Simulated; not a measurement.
# Ba2FeMoO6, PBE +U: a self-consistent calculation at fixed positions

Program: an electronic-structure code (development build), plane waves with its own PAW datasets. The cell is strained, with displaced atoms. It was generated, and needn't be a real material.

## Input

Lengths are in Å, energies in eV and positions fractional. Keys for the starting density, mixing and convergence are left out.

```yaml
crystal:
  lattice:
    - [0.056333, 4.008872, 4.271625]
    - [4.064806, 0.111517, 4.216441]
    - [4.102985, 3.991868, 0.073338]
  atoms:
    - { symbol: Ba, position: [0.243551, 0.253097, 0.247554] }
    - { symbol: Ba, position: [0.751478, 0.747746, 0.753155] }
    - { symbol: Fe, position: [0.501221, 0.499518, 0.507416] }
    - { symbol: Mo, position: [0.00129, 0.007247, 0.99076] }
    - { symbol: O, position: [0.754692, 0.247442, 0.241776] }
    - { symbol: O, position: [0.241348, 0.749168, 0.25328] }
    - { symbol: O, position: [0.24558, 0.742825, 0.760909] }
    - { symbol: O, position: [0.754725, 0.243932, 0.756297] }
    - { symbol: O, position: [0.241993, 0.245012, 0.755959] }
    - { symbol: O, position: [0.760598, 0.759335, 0.241264] }
kpoints:
  mp_grid: { grid: [4, 4, 4], shift: [0.0, 0.0, 0.5] }
magnetization:
  spin_polarized: true
scf:
  occupations: { method: fermi_dirac }
hamiltonian:
  pseudopotentials: { kind: paw }
  xc: pbe
  hubbard:
    projectors: all-electron-ortho-atomic
    sites:
      - { species: Fe, l: d, u_eff: 4.26 }
      - { species: Mo, l: d, u_eff: 0.54 }
basis:
  ecutwfc: 420
```

## Result

- Free energy: -24745.6819 eV per cell, -2474.5682 eV per atom (its zero depends on the PAW datasets)
- Energy extrapolated to zero smearing: -24745.6778 eV per cell
- Valence electrons: 86
- k-points at the start of the run: 32
- Spin: collinear
- Total spin moment of the cell: about 4.0 μB

Electrons near each atom are the smooth valence density's integral over a sphere (radii in Å: Ba 1.40, Fe 1.40, Mo 1.40, O 0.95). The spheres may overlap, only waves up to 11 Å⁻¹ are summed, and the values aren't ionic charges. The spin moments are the program's own, from other spheres that don't overlap.

| Atom | Electrons | Spin moment, μB |
|---|---|---|
| Ba 1 | 7.41 | 0.00 |
| Ba 2 | 7.41 | 0.00 |
| Fe 3 | 15.66 | 3.38 |
| Mo 4 | 13.23 | 0.01 |
| O 5 | 5.68 | 0.04 |
| O 6 | 5.69 | 0.04 |
| O 7 | 5.69 | 0.04 |
| O 8 | 5.74 | 0.04 |
| O 9 | 5.67 | 0.03 |
| O 10 | 5.66 | 0.03 |

Long-wave Fourier components of the smooth valence density, as its integral over the cell times exp(-iG·r), in electrons:

| h k l | d, Å | Re | Im |
|---|---|---|---|
| 1 1 1 | 4.788 | -2.21 | 0.72 |
| 1 0 0 | 4.697 | -1.40 | 0.02 |
| 0 0 1 | 4.675 | -1.67 | 1.16 |
| 0 1 0 | 4.613 | -2.84 | -0.46 |
| 1 1 0 | 4.206 | 22.2 | 0.17 |
| 0 1 1 | 4.055 | 22.2 | -0.76 |
| 1 0 1 | 3.942 | 22.2 | -0.27 |
| 1 2 1 | 2.925 | 16.0 | -0.79 |
| 2 1 1 | 2.922 | 16.1 | -0.28 |
| 1 0 -1 | 2.913 | 16.0 | 0.53 |
| 1 1 2 | 2.860 | 15.7 | -0.51 |
| 0 1 -1 | 2.832 | 15.4 | -0.11 |
| 1 -1 0 | 2.794 | 15.1 | 0.66 |
| 2 2 1 | 2.543 | -4.85 | 0.31 |

This state isn't known to be the ground state.
